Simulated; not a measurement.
# Ge2O4, r2SCAN: a self-consistent calculation at fixed positions

Program: an electronic-structure code (development build), plane waves with its own PAW datasets. The cell matches entry 9006849 of the Crystallography Open Database, at 0.987 times its volume per atom.

## Input

Lengths are in Å, energies in eV and positions fractional. Keys for the starting density, mixing and convergence are left out.

```yaml
crystal:
  lattice:
    - [4.378111, 0.0, 0.0]
    - [0.0, 4.378111, 0.0]
    - [0.0, 0.0, 2.850562]
  atoms:
    - { symbol: Ge, position: [0.0, 0.0, 0.0] }
    - { symbol: Ge, position: [0.5, 0.5, 0.5] }
    - { symbol: O, position: [0.3063, 0.3063, 0.0] }
    - { symbol: O, position: [0.1937, 0.8063, 0.5] }
    - { symbol: O, position: [0.6937, 0.6937, 0.0] }
    - { symbol: O, position: [0.8063, 0.1937, 0.5] }
kpoints:
  mp_grid: { grid: [4, 4, 6], shift: [0.0, 0.0, 0.5] }
magnetization:
  spin_polarized: false
scf:
  occupations: { method: fermi_dirac, width: 0.0834 }
  lower_state_search: "off"
hamiltonian:
  pseudopotentials: { kind: paw }
  xc: r2scan
basis:
  ecutwfc: 500
```

## Result

- Free energy: -10880.6289 eV per cell, -1813.4382 eV per atom (its zero depends on the PAW datasets)
- Energy extrapolated to zero smearing: -10880.6289 eV per cell
- Valence electrons: 52
- k-points at the start of the run: 18
- Spin: not polarised

Electrons near each atom are the smooth valence density's integral over a sphere (radii in Å: Ge 1.40, O 0.95). The spheres may overlap, only waves up to 11 Å⁻¹ are summed, and the values aren't ionic charges.

| Atom | Electrons |
|---|---|
| Ge 1 | 14.62 |
| Ge 2 | 14.62 |
| O 3 | 5.90 |
| O 4 | 5.90 |
| O 5 | 5.90 |
| O 6 | 5.90 |

Long-wave Fourier components of the smooth valence density, as its integral over the cell times exp(-iG·r), in electrons:

| h k l | d, Å | Re | Im |
|---|---|---|---|
| 1 1 0 | 3.096 | 21.3 | 0.00 |
| 1 -1 0 | 3.096 | 21.3 | 0.00 |
| 0 1 1 | 2.389 | 11.3 | 0.00 |
| 0 1 -1 | 2.389 | 11.3 | 0.00 |
| 1 0 1 | 2.389 | 11.3 | 0.00 |
| 1 0 -1 | 2.389 | 11.3 | 0.00 |
| 0 2 0 | 2.189 | 5.34 | 0.00 |
| 2 0 0 | 2.189 | 5.34 | 0.00 |
| 1 1 1 | 2.097 | -11.6 | 0.00 |
| 1 1 -1 | 2.097 | -11.6 | 0.00 |
| 1 -1 1 | 2.097 | 11.6 | 0.00 |
| 1 -1 -1 | 2.097 | 11.6 | 0.00 |
| 1 2 0 | 1.958 | 7.33 | 0.00 |
| 1 -2 0 | 1.958 | -7.33 | 0.00 |

This state isn't known to be the ground state.
